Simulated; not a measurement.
# Rh2Al4, r2SCAN: a self-consistent calculation at fixed positions

Program: an electronic-structure code (development build), plane waves with its own PAW datasets. The cell is a known structure type with other elements put in, then strained and with its atoms displaced. It was generated, and needn't be a real material.

## Input

Lengths are in Å, energies in eV and positions fractional. Keys for the starting density, mixing and convergence are left out.

```yaml
crystal:
  lattice:
    - [-0.029518, 3.407614, 3.420293]
    - [3.321456, 0.080489, 3.310287]
    - [3.359437, 3.335589, 0.042508]
  atoms:
    - { symbol: Rh, position: [0.017871, 0.995972, 0.97554] }
    - { symbol: Rh, position: [0.238538, 0.25334, 0.243723] }
    - { symbol: Al, position: [0.57972, 0.647552, 0.611128] }
    - { symbol: Al, position: [0.169693, 0.62518, 0.628028] }
    - { symbol: Al, position: [0.560463, 0.597554, 0.161465] }
    - { symbol: Al, position: [0.585423, 0.138251, 0.632603] }
kpoints:
  mp_grid: { grid: [5, 5, 5], shift: [0.0, 0.0, 0.0] }
magnetization:
  spin_polarized: false
scf:
  occupations: { method: tetrahedron }
  lower_state_search: "off"
hamiltonian:
  pseudopotentials: { kind: paw }
  xc: r2scan
basis:
  ecutwfc: 500
```

## Result

- Free energy: -14989.7390 eV per cell, -2498.2898 eV per atom (its zero depends on the PAW datasets)
- Valence electrons: 46
- k-points at the start of the run: 63
- Spin: not polarised

Electrons near each atom are the smooth valence density's integral over a sphere (radii in Å: Rh 1.40, Al 1.40). The spheres may overlap, only waves up to 11 Å⁻¹ are summed, and the values aren't ionic charges.

| Atom | Electrons |
|---|---|
| Rh 1 | 16.46 |
| Rh 2 | 16.52 |
| Al 3 | 3.11 |
| Al 4 | 3.23 |
| Al 5 | 3.13 |
| Al 6 | 3.10 |

Long-wave Fourier components of the smooth valence density, as its integral over the cell times exp(-iG·r), in electrons:

| h k l | d, Å | Re | Im |
|---|---|---|---|
| 1 0 0 | 3.942 | 11.0 | -13.9 |
| 1 1 1 | 3.896 | 9.96 | 12.1 |
| 0 0 1 | 3.830 | 11.2 | -9.36 |
| 0 1 0 | 3.772 | 10.7 | -10.9 |
| 0 1 1 | 3.355 | 0.00 | 1.88 |
| 1 1 0 | 3.341 | 0.75 | -1.49 |
| 1 0 1 | 3.329 | 0.74 | -0.78 |
| 2 1 1 | 2.414 | 17.2 | 1.15 |
| 1 0 -1 | 2.392 | 16.9 | -1.93 |
| 1 1 2 | 2.367 | 16.6 | 2.91 |
| 1 -1 0 | 2.359 | 16.7 | -0.32 |
| 1 2 1 | 2.344 | 16.6 | 1.37 |
| 0 1 -1 | 2.306 | 16.3 | -1.55 |
| 2 1 0 | 2.051 | 5.71 | 5.21 |

This state isn't known to be the ground state.
